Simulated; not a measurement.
# Li2Cu2V2O8, PBE: a self-consistent calculation at fixed positions

Program: an electronic-structure code (development build), plane waves with its own PAW datasets. The cell matches entry 1000251 of the Crystallography Open Database, at 1.009 times its volume per atom.

## Input

Lengths are in Å, energies in eV and positions fractional. Keys for the starting density, mixing and convergence are left out.

```yaml
crystal:
  lattice:
    - [0.0, 5.826072, 0.0]
    - [5.67864, 0.0, 0.0]
    - [2.83932, 2.913036, -4.391869]
  atoms:
    - { symbol: Li, position: [0.0, 0.0, 0.5] }
    - { symbol: Li, position: [0.0, 0.5, 0.5] }
    - { symbol: Cu, position: [0.0, 0.0, 0.0] }
    - { symbol: Cu, position: [0.5, 0.0, 0.0] }
    - { symbol: V, position: [0.636, 0.386, 0.228] }
    - { symbol: V, position: [0.364, 0.614, 0.772] }
    - { symbol: O, position: [0.2912, 0.2748, 0.4504] }
    - { symbol: O, position: [0.7584, 0.2748, 0.4504] }
    - { symbol: O, position: [0.7088, 0.7252, 0.5496] }
    - { symbol: O, position: [0.2416, 0.7252, 0.5496] }
    - { symbol: O, position: [0.2493, 0.2345, 0.0014] }
    - { symbol: O, position: [0.2493, 0.7641, 0.0014] }
    - { symbol: O, position: [0.7507, 0.2359, 0.9986] }
    - { symbol: O, position: [0.7507, 0.7655, 0.9986] }
kpoints:
  mp_grid: { grid: [4, 4, 4], shift: [0.0, 0.0, 0.5] }
magnetization:
  spin_polarized: false
scf:
  occupations: { method: fermi_dirac }
  lower_state_search: "off"
hamiltonian:
  pseudopotentials: { kind: paw }
  xc: pbe
basis:
  ecutwfc: 420
```

## Result

- Free energy: -24029.5019 eV per cell, -1716.3930 eV per atom (its zero depends on the PAW datasets)
- Energy extrapolated to zero smearing: -24029.3883 eV per cell
- Valence electrons: 118
- k-points at the start of the run: 17
- Spin: not polarised

Electrons near each atom are the smooth valence density's integral over a sphere (radii in Å: Li 1.40, Cu 1.40, V 1.40, O 0.95). The spheres may overlap, only waves up to 11 Å⁻¹ are summed, and the values aren't ionic charges.

| Atom | Electrons |
|---|---|
| Li 1 | 3.14 |
| Li 2 | 3.14 |
| Cu 3 | 18.88 |
| Cu 4 | 18.88 |
| V 5 | 14.48 |
| V 6 | 14.48 |
| O 7 | 5.70 |
| O 8 | 5.70 |
| O 9 | 5.70 |
| O 10 | 5.70 |
| O 11 | 5.71 |
| O 12 | 5.71 |
| O 13 | 5.71 |
| O 14 | 5.71 |

Long-wave Fourier components of the smooth valence density, as its integral over the cell times exp(-iG·r), in electrons:

| h k l | d, Å | Re | Im |
|---|---|---|---|
| 1 0 0 | 4.855 | -11.2 | 0.00 |
| 1 0 1 | 4.855 | 11.2 | 0.00 |
| 0 1 0 | 4.769 | 16.4 | 0.00 |
| 0 1 1 | 4.769 | 16.4 | 0.00 |
| 0 0 1 | 4.392 | 32.0 | 0.00 |
| 1 1 0 | 2.984 | 16.6 | 0.00 |
| 1 1 2 | 2.984 | -16.6 | 0.00 |
| 1 -1 1 | 2.984 | -16.6 | 0.00 |
| 1 -1 -1 | 2.984 | 16.6 | 0.00 |
| 2 0 1 | 2.913 | 8.59 | 0.00 |
| 0 2 1 | 2.839 | 40.6 | 0.00 |
| 1 0 2 | 2.616 | 14.1 | 0.00 |
| 1 0 -1 | 2.616 | -14.1 | 0.00 |
| 0 1 2 | 2.602 | 43.9 | 0.00 |

This state isn't known to be the ground state.
